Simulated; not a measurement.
# PbS2Zr, PBE: a self-consistent calculation at fixed positions

Program: an electronic-structure code (development build), plane waves with its own PAW datasets. The system is an isolated atom, molecule or cluster in a periodic box.

## Input

Lengths are in Å, energies in eV and positions fractional. Keys for the starting density, mixing and convergence are left out.

```yaml
crystal:
  lattice:
    - [16.93701, 0.0, 0.0]
    - [0.0, 16.93701, 0.0]
    - [0.0, 0.0, 16.93701]
  atoms:
    - { symbol: Pb, position: [0.5, 0.5, 0.5] }
    - { symbol: S, position: [0.552048656, 0.375959901, 0.589133888] }
    - { symbol: Zr, position: [0.5, 0.272513331, 0.5] }
    - { symbol: S, position: [0.447951344, 0.375959901, 0.410866112] }
kpoints:
  mp_grid: { grid: [1, 1, 1], shift: [0.0, 0.0, 0.0] }
magnetization:
  spin_polarized: true
scf:
  occupations: { method: gaussian, width: 0.1812 }
hamiltonian:
  pseudopotentials: { kind: paw }
  xc: pbe
total_charge: -1
basis:
  ecutwfc: 420
```

## Result

- Free energy: -17895.0855 eV per cell, -4473.7714 eV per atom (its zero depends on the PAW datasets)
- Energy extrapolated to zero smearing: -17895.0833 eV per cell
- Valence electrons: 39
- k-points at the start of the run: 1 (the crystal's symmetry wasn't imposed)
- Spin: collinear
- Total spin moment of the cell: about 1.0 μB

Electrons near each atom are the smooth valence density's integral over a sphere (radii in Å: Pb 1.40, S 1.32, Zr 1.40). The spheres may overlap, only waves up to 11 Å⁻¹ are summed, and the values aren't ionic charges. The spin moments are the program's own, from other spheres that don't overlap.

| Atom | Electrons | Spin moment, μB |
|---|---|---|
| Pb 1 | 11.91 | 0.18 |
| S 2 | 5.24 | 0.02 |
| Zr 3 | 9.88 | -0.12 |
| S 4 | 5.24 | 0.02 |

Long-wave Fourier components of the smooth valence density, as its integral over the cell times exp(-iG·r), in electrons:

| h k l | d, Å | Re | Im |
|---|---|---|---|
| 0 0 1 | 16.937 | -35.9 | 0.00 |
| 0 1 0 | 16.937 | -24.0 | -20.3 |
| 1 0 0 | 16.937 | -37.1 | 0.00 |
| 0 1 1 | 11.976 | 22.1 | 18.4 |
| 0 1 -1 | 11.976 | 22.1 | 18.4 |
| 1 0 1 | 11.976 | 32.3 | 0.00 |
| 1 0 -1 | 11.976 | 36.3 | 0.00 |
| 1 1 0 | 11.976 | 22.9 | 19.2 |
| 1 -1 0 | 11.976 | 22.9 | -19.2 |
| 1 1 1 | 9.779 | -19.7 | -16.0 |
| 1 1 -1 | 9.779 | -22.5 | -18.8 |
| 1 -1 1 | 9.779 | -19.7 | 16.0 |
| 1 -1 -1 | 9.779 | -22.5 | 18.8 |
| 0 0 2 | 8.469 | 28.3 | 0.00 |

This state isn't known to be the ground state.
